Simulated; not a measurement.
# NaRh, PBE: a self-consistent calculation at fixed positions

Program: an electronic-structure code (development build), plane waves with its own PAW datasets. The cell is a known structure type with other elements put in, then strained and with its atoms displaced. It was generated, and needn't be a real material.

## Input

Lengths are in Å, energies in eV and positions fractional. Keys for the starting density, mixing and convergence are left out.

```yaml
crystal:
  lattice:
    - [0.039928, 2.687206, 2.693106]
    - [2.712409, -0.036529, 2.769564]
    - [2.696449, 2.747703, -0.02057]
  atoms:
    - { symbol: Na, position: [0.992542, 0.998609, 0.995301] }
    - { symbol: Rh, position: [0.504119, 0.506986, 0.493691] }
kpoints:
  mp_grid: { grid: [6, 6, 6], shift: [0.5, 0.5, 0.0] }
magnetization:
  spin_polarized: false
scf:
  occupations: { method: fermi_dirac }
  lower_state_search: "off"
hamiltonian:
  pseudopotentials: { kind: paw }
  xc: pbe
basis:
  ecutwfc: 420
```

## Result

- Free energy: -7886.8522 eV per cell, -3943.4261 eV per atom (its zero depends on the PAW datasets)
- Energy extrapolated to zero smearing: -7886.7860 eV per cell
- Valence electrons: 26
- k-points at the start of the run: 108
- Spin: not polarised

Electrons near each atom are the smooth valence density's integral over a sphere (radii in Å: Na 1.40, Rh 1.40). The spheres may overlap, only waves up to 11 Å⁻¹ are summed, and the values aren't ionic charges.

| Atom | Electrons |
|---|---|
| Na 1 | 8.60 |
| Rh 2 | 15.90 |

Long-wave Fourier components of the smooth valence density, as its integral over the cell times exp(-iG·r), in electrons:

| h k l | d, Å | Re | Im |
|---|---|---|---|
| 0 1 0 | 3.190 | -4.43 | 0.55 |
| 0 0 1 | 3.165 | -4.39 | -0.24 |
| 1 1 1 | 3.135 | -4.36 | 0.91 |
| 1 0 0 | 3.073 | -4.23 | 0.60 |
| 1 1 0 | 2.740 | 16.2 | -0.34 |
| 1 0 1 | 2.734 | 16.2 | 0.62 |
| 0 1 1 | 2.684 | 16.0 | 0.20 |
| 0 1 -1 | 1.971 | 11.9 | -0.66 |
| 1 2 1 | 1.938 | 11.6 | 0.01 |
| 1 1 2 | 1.925 | 11.5 | 0.65 |
| 1 -1 0 | 1.907 | 11.4 | 0.31 |
| 2 1 1 | 1.902 | 11.3 | 0.32 |
| 1 0 -1 | 1.898 | 11.3 | -0.32 |
| 1 2 0 | 1.673 | -0.37 | 0.85 |

This state isn't known to be the ground state.
